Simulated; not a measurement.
# Mo2P2O8, a composed functional: a self-consistent calculation at fixed positions

Program: an electronic-structure code (development build), plane waves with its own PAW datasets. The cell is a known structure type with other elements put in, at an estimated volume. It was generated, and needn't be a real material.

## Input

Lengths are in Å, energies in eV and positions fractional. Keys for the starting density, mixing and convergence are left out.

```yaml
crystal:
  lattice:
    - [4.46444304, 0.0, 0.0]
    - [0.0, 6.48265331, 0.0]
    - [-0.46911981, 0.0, 4.29039256]
  atoms:
    - { symbol: Mo, position: [0.14343, 0.25, 0.1675] }
    - { symbol: Mo, position: [0.85657, 0.75, 0.8325] }
    - { symbol: P, position: [0.3736, 0.75, 0.3042] }
    - { symbol: P, position: [0.6264, 0.25, 0.6958] }
    - { symbol: O, position: [0.678, 0.75, 0.23] }
    - { symbol: O, position: [0.322, 0.25, 0.77] }
    - { symbol: O, position: [0.599, 0.25, 0.368] }
    - { symbol: O, position: [0.401, 0.75, 0.632] }
    - { symbol: O, position: [0.208, 0.579, 0.174] }
    - { symbol: O, position: [0.792, 0.079, 0.826] }
    - { symbol: O, position: [0.792, 0.421, 0.826] }
    - { symbol: O, position: [0.208, 0.921, 0.174] }
kpoints:
  mp_grid: { grid: [4, 3, 4], shift: [0.0, 0.0, 0.5] }
magnetization:
  spin_polarized: false
scf:
  occupations: { method: methfessel_paxton, width: 0.1002 }
  lower_state_search: "off"
hamiltonian:
  pseudopotentials: { kind: paw }
  xc:
    exchange: { pbe: { weight: 1.0, kappa: 0.961, mu: 0.1294 } }
    correlation: pbesol
basis:
  ecutwfc: 420
```

## Result

- Free energy: -15775.2951 eV per cell, -1314.6079 eV per atom (its zero depends on the PAW datasets)
- Energy extrapolated to zero smearing: -15775.2952 eV per cell
- Valence electrons: 86
- k-points at the start of the run: 16
- Spin: not polarised

Electrons near each atom are the smooth valence density's integral over a sphere (radii in Å: Mo 1.40, P 1.39, O 0.95). The spheres may overlap, only waves up to 11 Å⁻¹ are summed, and the values aren't ionic charges.

| Atom | Electrons |
|---|---|
| Mo 1 | 12.64 |
| Mo 2 | 12.64 |
| P 3 | 12.72 |
| P 4 | 12.72 |
| O 5 | 6.07 |
| O 6 | 6.07 |
| O 7 | 6.06 |
| O 8 | 6.06 |
| O 9 | 6.07 |
| O 10 | 6.07 |
| O 11 | 6.07 |
| O 12 | 6.07 |

Long-wave Fourier components of the smooth valence density, as its integral over the cell times exp(-iG·r), in electrons:

| h k l | d, Å | Re | Im |
|---|---|---|---|
| 1 0 0 | 4.438 | 0.92 | 0.00 |
| 0 0 1 | 4.290 | 12.0 | 0.00 |
| 1 1 0 | 3.662 | -5.05 | 0.00 |
| 1 -1 0 | 3.662 | 5.05 | 0.00 |
| 0 1 1 | 3.578 | -0.51 | 0.00 |
| 0 1 -1 | 3.578 | 0.51 | 0.00 |
| 1 0 -1 | 3.267 | 30.2 | 0.00 |
| 0 2 0 | 3.241 | -28.5 | 0.00 |
| 1 0 1 | 2.930 | -3.87 | 0.00 |
| 1 1 -1 | 2.918 | -0.73 | 0.00 |
| 1 -1 -1 | 2.918 | 0.73 | 0.00 |
| 1 1 1 | 2.670 | -12.2 | 0.00 |
| 1 -1 1 | 2.670 | 12.2 | 0.00 |
| 1 2 0 | 2.618 | 6.02 | 0.00 |

This state isn't known to be the ground state.
